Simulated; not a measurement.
# Ga2CaCl2, r2SCAN: a self-consistent calculation at fixed positions

Program: an electronic-structure code (development build), plane waves with its own PAW datasets. The cell is a known structure type with other elements put in, at an estimated volume, with no exact symmetry. It was generated, and needn't be a real material.

## Input

Lengths are in Å, energies in eV and positions fractional. Keys for the starting density, mixing and convergence are left out.

```yaml
crystal:
  lattice:
    - [0.02627348, 4.65432832, 0.00531428]
    - [4.73901244, 0.02627348, 0.01064371]
    - [2.36894066, 2.33345959, -6.02789851]
  atoms:
    - { symbol: Ga, position: [0.409649, 0.390295, 0.204336] }
    - { symbol: Ga, position: [0.617141, 0.601964, 0.770501] }
    - { symbol: Ca, position: [0.993438, 0.015524, 0.003332] }
    - { symbol: Cl, position: [0.747179, 0.255792, 0.503175] }
    - { symbol: Cl, position: [0.235034, 0.757568, 0.499544] }
kpoints:
  mp_grid: { grid: [4, 4, 3], shift: [0.5, 0.0, 0.0] }
magnetization:
  spin_polarized: false
scf:
  occupations: { method: fermi_dirac }
  lower_state_search: "off"
hamiltonian:
  pseudopotentials: { kind: paw }
  xc: r2scan
basis:
  ecutwfc: 500
```

## Result

- Free energy: -11571.9864 eV per cell, -2314.3973 eV per atom (its zero depends on the PAW datasets)
- Energy extrapolated to zero smearing: -11571.9612 eV per cell
- Valence electrons: 50
- k-points at the start of the run: 24
- Spin: not polarised

Electrons near each atom are the smooth valence density's integral over a sphere (radii in Å: Ga 1.40, Ca 1.40, Cl 1.28). The spheres may overlap, only waves up to 11 Å⁻¹ are summed, and the values aren't ionic charges.

| Atom | Electrons |
|---|---|
| Ga 1 | 11.70 |
| Ga 2 | 11.70 |
| Ca 3 | 8.20 |
| Cl 4 | 6.19 |
| Cl 5 | 6.19 |

Long-wave Fourier components of the smooth valence density, as its integral over the cell times exp(-iG·r), in electrons:

| h k l | d, Å | Re | Im |
|---|---|---|---|
| 0 0 1 | 6.036 | 1.05 | 0.30 |
| 0 1 0 | 4.418 | -9.80 | -1.12 |
| 0 1 1 | 4.404 | -9.29 | -2.51 |
| 1 0 0 | 4.346 | -9.57 | 1.71 |
| 1 0 1 | 4.339 | -9.72 | 0.22 |
| 1 1 1 | 3.339 | 16.8 | -0.13 |
| 1 -1 0 | 3.302 | 16.6 | -2.02 |
| 0 1 -1 | 3.074 | 13.5 | -0.87 |
| 0 1 2 | 3.061 | 13.8 | 0.72 |
| 1 0 -1 | 3.047 | 13.0 | -0.88 |
| 1 0 2 | 3.041 | 14.7 | 0.65 |
| 0 0 2 | 3.018 | -3.47 | -2.98 |
| 1 1 0 | 2.928 | 16.8 | -0.48 |
| 1 1 2 | 2.916 | 15.1 | -0.26 |

This state isn't known to be the ground state.
